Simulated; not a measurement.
# S2KCr, HSE06: a self-consistent calculation at fixed positions

Program: an electronic-structure code (development build), plane waves with its own PAW datasets. The cell is strained, with displaced atoms. It was generated, and needn't be a real material.

## Input

Lengths are in Å, energies in eV and positions fractional. Keys for the starting density, mixing and convergence are left out.

```yaml
crystal:
  lattice:
    - [3.668021, 0.010985, -0.070168]
    - [-1.824497, 3.114252, 0.059055]
    - [-0.143136, -2.025865, 6.922179]
  atoms:
    - { symbol: S, position: [0.273716, 0.577469, 0.838712] }
    - { symbol: S, position: [0.712804, 0.457783, 0.172041] }
    - { symbol: K, position: [0.486968, 0.007552, 0.504179] }
    - { symbol: Cr, position: [0.027902, 0.030503, 0.001244], spin: 3.0 }
kpoints:
  mp_grid: { grid: [4, 4, 2], shift: [0, 0, 0] }
magnetization:
  spin_polarized: true
scf:
  occupations: { method: fermi_dirac, width: 0.0246 }
hamiltonian:
  pseudopotentials: { kind: paw }
  xc: hse06
basis:
  ecutwfc: 420
```

## Result

The hybrid ran on the mesh above. Its free energy and density were then corrected to a 6×6×3 mesh, by adding the change that a PBE run showed between the two meshes.

- Free energy: -6725.0022 eV per cell, -1681.2506 eV per atom (its zero depends on the PAW datasets)
- Valence electrons: 35
- k-points at the start of the run: 20
- Spin: collinear
- Total spin moment of the cell: about 3.0 μB

Electrons near each atom are the smooth valence density's integral over a sphere (radii in Å: S 1.32, K 1.40, Cr 1.40). The spheres may overlap, only waves up to 11 Å⁻¹ are summed, and the values aren't ionic charges. The spin moments are the program's own, from other spheres that don't overlap.

| Atom | Electrons | Spin moment, μB |
|---|---|---|
| S 1 | 5.52 | -0.08 |
| S 2 | 5.50 | -0.08 |
| K 3 | 7.88 | 0.00 |
| Cr 4 | 13.45 | 2.77 |

Long-wave Fourier components of the smooth valence density, as its integral over the cell times exp(-iG·r), in electrons:

| h k l | d, Å | Re | Im |
|---|---|---|---|
| 0 0 1 | 6.934 | 10.2 | -0.08 |
| 0 0 2 | 3.467 | 12.3 | -0.23 |
| 1 -1 0 | 3.135 | 3.32 | -0.68 |
| 1 0 0 | 3.122 | 3.11 | -2.14 |
| 0 1 -1 | 3.078 | 3.33 | -1.56 |
| 1 0 -1 | 3.054 | 9.15 | -1.44 |
| 0 1 0 | 3.001 | 9.21 | -1.47 |
| 1 -1 1 | 2.982 | 9.29 | -0.02 |
| 1 -1 -1 | 2.746 | 16.8 | 1.58 |
| 1 0 1 | 2.676 | 16.2 | -1.29 |
| 0 1 -2 | 2.657 | 16.2 | -1.62 |
| 1 0 -2 | 2.553 | 1.13 | -2.24 |
| 0 1 1 | 2.515 | 1.05 | -0.92 |
| 1 -1 2 | 2.464 | 1.39 | -0.55 |

This state isn't known to be the ground state. A hybrid can settle in a wrong state on a partly filled d or f shell, so these values are doubtful.
